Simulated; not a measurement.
# Cr6Ga2, r2SCAN: a self-consistent calculation at fixed positions

Program: an electronic-structure code (development build), plane waves with its own PAW datasets. The cell is strained, with displaced atoms. It was generated, and needn't be a real material.

## Input

Lengths are in Å, energies in eV and positions fractional. Keys for the starting density, mixing and convergence are left out.

```yaml
crystal:
  lattice:
    - [4.401371, -0.04238, -0.021828]
    - [-0.04238, 4.680537, -0.013084]
    - [-0.021828, -0.013084, 4.462845]
  atoms:
    - { symbol: Cr, position: [0.253537, 0.018378, 0.48381] }
    - { symbol: Cr, position: [0.51233, 0.75695, 0.970321] }
    - { symbol: Cr, position: [0.771447, 0.973833, 0.548103] }
    - { symbol: Cr, position: [0.502045, 0.228549, 0.045775] }
    - { symbol: Cr, position: [0.048591, 0.500348, 0.733525] }
    - { symbol: Cr, position: [0.990031, 0.519066, 0.254237] }
    - { symbol: Ga, position: [0.987356, 0.011892, 0.998078] }
    - { symbol: Ga, position: [0.473686, 0.474245, 0.523731] }
kpoints:
  mp_grid: { grid: [4, 4, 4], shift: [0.0, 0.5, 0.5] }
magnetization:
  spin_polarized: false
scf:
  occupations: { method: gaussian, width: 0.023 }
  lower_state_search: "off"
hamiltonian:
  pseudopotentials: { kind: paw }
  xc: r2scan
basis:
  ecutwfc: 500
```

## Result

- Free energy: -27873.1155 eV per cell, -3484.1394 eV per atom (its zero depends on the PAW datasets)
- Energy extrapolated to zero smearing: -27873.1146 eV per cell
- Valence electrons: 110
- k-points at the start of the run: 32
- Spin: not polarised

Electrons near each atom are the smooth valence density's integral over a sphere (radii in Å: Cr 1.40, Ga 1.40). The spheres may overlap, only waves up to 11 Å⁻¹ are summed, and the values aren't ionic charges.

| Atom | Electrons |
|---|---|
| Cr 1 | 14.20 |
| Cr 2 | 14.04 |
| Cr 3 | 14.20 |
| Cr 4 | 14.06 |
| Cr 5 | 14.29 |
| Cr 6 | 14.03 |
| Ga 7 | 13.07 |
| Ga 8 | 13.15 |

Long-wave Fourier components of the smooth valence density, as its integral over the cell times exp(-iG·r), in electrons:

| h k l | d, Å | Re | Im |
|---|---|---|---|
| 0 1 0 | 4.680 | 2.06 | -0.51 |
| 0 0 1 | 4.463 | -1.48 | 2.84 |
| 1 0 0 | 4.401 | 0.89 | -2.74 |
| 0 1 -1 | 3.239 | 6.55 | 0.37 |
| 1 -1 0 | 3.236 | 2.47 | 2.38 |
| 0 1 1 | 3.220 | -1.17 | 0.97 |
| 1 1 0 | 3.176 | -4.80 | 6.75 |
| 1 0 -1 | 3.149 | -2.46 | 4.28 |
| 1 0 1 | 3.118 | -2.86 | 3.55 |
| 1 -1 -1 | 2.624 | 8.36 | -0.72 |
| 1 -1 1 | 2.616 | -14.5 | 4.73 |
| 1 1 -1 | 2.602 | 2.91 | -4.72 |
| 1 1 1 | 2.574 | -0.93 | -1.00 |
| 0 2 0 | 2.340 | 30.1 | -1.22 |

This state isn't known to be the ground state.
